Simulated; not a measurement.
# BaTiO3, PBE: a self-consistent calculation at fixed positions

Program: an electronic-structure code (development build), plane waves with its own PAW datasets. The cell matches entry 9016638 of the Crystallography Open Database, at 0.983 times its volume per atom.

## Input

Lengths are in Å, energies in eV and positions fractional. Keys for the starting density, mixing and convergence are left out.

```yaml
crystal:
  lattice:
    - [-3.96517019, 0.0, 0.0]
    - [0.0, -2.82173062, 2.8291888]
    - [0.0, 2.82173062, 2.8291888]
  atoms:
    - { symbol: Ba, position: [0.0, 0.0, 0.0] }
    - { symbol: Ti, position: [0.5, 0.5169, 0.5169] }
    - { symbol: O, position: [0.0, 0.401, 0.401] }
    - { symbol: O, position: [0.5, 0.9926, 0.5046] }
    - { symbol: O, position: [0.5, 0.5046, 0.9926] }
kpoints:
  mp_grid: { grid: [5, 5, 5], shift: [0.0, 0.5, 0.5] }
magnetization:
  spin_polarized: false
scf:
  occupations: { method: fermi_dirac }
  lower_state_search: "off"
hamiltonian:
  pseudopotentials: { kind: paw }
  xc: pbe
basis:
  ecutwfc: 420
```

## Result

- Free energy: -10158.5617 eV per cell, -2031.7123 eV per atom (its zero depends on the PAW datasets)
- Energy extrapolated to zero smearing: -10158.5617 eV per cell
- Valence electrons: 40
- k-points at the start of the run: 27
- Spin: not polarised

Electrons near each atom are the smooth valence density's integral over a sphere (radii in Å: Ba 1.40, Ti 1.40, O 0.95). The spheres may overlap, only waves up to 11 Å⁻¹ are summed, and the values aren't ionic charges.

| Atom | Electrons |
|---|---|
| Ba 1 | 7.55 |
| Ti 2 | 11.66 |
| O 3 | 5.70 |
| O 4 | 5.71 |
| O 5 | 5.71 |

Long-wave Fourier components of the smooth valence density, as its integral over the cell times exp(-iG·r), in electrons:

| h k l | d, Å | Re | Im |
|---|---|---|---|
| 0 0 1 | 3.996 | -7.48 | -1.70 |
| 0 1 0 | 3.996 | -7.48 | -1.70 |
| 1 0 0 | 3.965 | -8.49 | 0.00 |
| 0 1 1 | 2.829 | 2.47 | 2.53 |
| 0 1 -1 | 2.822 | 5.57 | 0.00 |
| 1 0 1 | 2.815 | 6.30 | -3.59 |
| 1 0 -1 | 2.815 | 6.30 | 3.59 |
| 1 1 0 | 2.815 | 6.30 | -3.59 |
| 1 -1 0 | 2.815 | 6.30 | 3.59 |
| 1 1 1 | 2.303 | 4.66 | 4.82 |
| 1 -1 -1 | 2.303 | 4.66 | -4.82 |
| 1 1 -1 | 2.299 | 6.93 | 0.00 |
| 1 -1 1 | 2.299 | 6.93 | 0.00 |
| 0 0 2 | 1.998 | 12.6 | 2.02 |

This state isn't known to be the ground state.
